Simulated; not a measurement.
# Sc2, PBE: a self-consistent calculation at fixed positions

Program: an electronic-structure code (development build), plane waves with its own PAW datasets. The cell is strained, with displaced atoms. It was generated, and needn't be a real material.

## Input

Lengths are in Å, energies in eV and positions fractional. Keys for the starting density, mixing and convergence are left out.

```yaml
crystal:
  lattice:
    - [3.259686, -0.020902, -0.024977]
    - [-1.647945, 2.930572, 0.036209]
    - [-0.039803, 0.04365, 5.155975]
  atoms:
    - { symbol: Sc, position: [0.319773, 0.688588, 0.304979] }
    - { symbol: Sc, position: [0.695987, 0.347167, 0.725981] }
kpoints:
  mp_grid: { grid: [6, 6, 4], shift: [0.5, 0.5, 0.5] }
magnetization:
  spin_polarized: false
scf:
  occupations: { method: fermi_dirac }
  lower_state_search: "off"
hamiltonian:
  pseudopotentials: { kind: paw }
  xc: pbe
basis:
  ecutwfc: 420
```

## Result

- Free energy: -4271.2880 eV per cell, -2135.6440 eV per atom (its zero depends on the PAW datasets)
- Energy extrapolated to zero smearing: -4271.2156 eV per cell
- Valence electrons: 22
- k-points at the start of the run: 72
- Spin: not polarised

Electrons near each atom are the smooth valence density's integral over a sphere (radii in Å: Sc 1.40). The spheres may overlap, only waves up to 11 Å⁻¹ are summed, and the values aren't ionic charges.

| Atom | Electrons |
|---|---|
| Sc 1 | 9.56 |
| Sc 2 | 9.56 |

Long-wave Fourier components of the smooth valence density, as its integral over the cell times exp(-iG·r), in electrons:

| h k l | d, Å | Re | Im |
|---|---|---|---|
| 0 0 1 | 5.155 | -4.40 | 0.43 |
| 0 1 0 | 2.920 | -5.83 | 0.66 |
| 1 -1 0 | 2.861 | -7.59 | -0.48 |
| 1 0 0 | 2.831 | -4.54 | 0.23 |
| 0 0 2 | 2.578 | -9.40 | 1.85 |
| 0 1 1 | 2.559 | 10.3 | -2.19 |
| 1 -1 -1 | 2.525 | -6.29 | -1.01 |
| 0 1 -1 | 2.523 | -7.84 | 0.12 |
| 1 0 -1 | 2.487 | 10.4 | 0.50 |
| 1 -1 1 | 2.479 | 9.52 | -0.33 |
| 1 0 1 | 2.476 | -8.35 | 1.23 |
| 0 1 2 | 1.948 | 0.15 | -0.05 |
| 1 -1 -2 | 1.936 | 7.05 | 1.86 |
| 0 1 -2 | 1.917 | 6.46 | 0.53 |

This state isn't known to be the ground state.
